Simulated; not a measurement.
# S4CoSnCu2, a composed functional: a self-consistent calculation at fixed positions

Program: an electronic-structure code (development build), plane waves with its own PAW datasets. The cell is a crystal's, with a point defect. It was generated, and needn't be a real material.

## Input

Lengths are in Å, energies in eV and positions fractional. Keys for the starting density, mixing and convergence are left out.

```yaml
crystal:
  lattice:
    - [-0.003754, 5.27125, 0.004743]
    - [5.281219, -0.003754, 0.031947]
    - [2.606844, 2.629014, -5.226697]
  atoms:
    - { symbol: S, position: [0.032557, 0.964289, 0.996514] }
    - { symbol: S, position: [0.398709, 0.421008, 0.699388] }
    - { symbol: S, position: [0.617787, 0.084338, 0.280895] }
    - { symbol: S, position: [0.865977, 0.894095, 0.759774] }
    - { symbol: Co, position: [0.089592, 0.617382, 0.270864] }
    - { symbol: Sn, position: [0.500725, 0.515407, 0.004702] }
    - { symbol: Cu, position: [0.73206, 0.269801, 0.51595] }
    - { symbol: Cu, position: [0.231191, 0.709876, 0.514343] }
kpoints:
  mp_grid: { grid: [4, 4, 4], shift: [0.0, 0.5, 0.5] }
magnetization:
  spin_polarized: false
scf:
  occupations: { method: fermi_dirac, width: 0.0272 }
  lower_state_search: "off"
hamiltonian:
  pseudopotentials: { kind: paw }
  xc:
    exchange: { pbe: { weight: 1.0, kappa: 0.976, mu: 0.1483 } }
    correlation: lyp
basis:
  ecutwfc: 420
```

## Result

- Free energy: -27805.2136 eV per cell, -3475.6517 eV per atom (its zero depends on the PAW datasets)
- Energy extrapolated to zero smearing: -27805.2069 eV per cell
- Valence electrons: 93
- k-points at the start of the run: 32
- Spin: not polarised

Electrons near each atom are the smooth valence density's integral over a sphere (radii in Å: S 1.32, Co 1.39, Sn 1.40, Cu 1.40). The spheres may overlap, only waves up to 11 Å⁻¹ are summed, and the values aren't ionic charges.

| Atom | Electrons |
|---|---|
| S 1 | 5.43 |
| S 2 | 5.83 |
| S 3 | 5.32 |
| S 4 | 5.58 |
| Co 5 | 17.13 |
| Sn 6 | 12.55 |
| Cu 7 | 19.10 |
| Cu 8 | 19.10 |

Long-wave Fourier components of the smooth valence density, as its integral over the cell times exp(-iG·r), in electrons:

| h k l | d, Å | Re | Im |
|---|---|---|---|
| 0 0 1 | 5.245 | -22.5 | -7.80 |
| 0 1 0 | 4.740 | -20.8 | 10.1 |
| 1 0 0 | 4.713 | 2.19 | -5.33 |
| 1 0 1 | 4.707 | -12.5 | -8.81 |
| 0 1 1 | 4.694 | 9.09 | 9.18 |
| 1 -1 0 | 3.733 | -28.7 | -2.69 |
| 1 1 1 | 3.728 | -7.77 | -0.58 |
| 1 1 0 | 3.053 | 36.3 | 24.3 |
| 1 -1 1 | 3.052 | 38.4 | 18.5 |
| 1 -1 -1 | 3.031 | 42.7 | -15.8 |
| 1 1 2 | 3.025 | 39.2 | -22.1 |
| 0 1 -1 | 2.932 | -5.49 | -5.38 |
| 1 0 -1 | 2.916 | -0.32 | 9.23 |
| 1 0 2 | 2.911 | -13.7 | 7.71 |

This state isn't known to be the ground state.
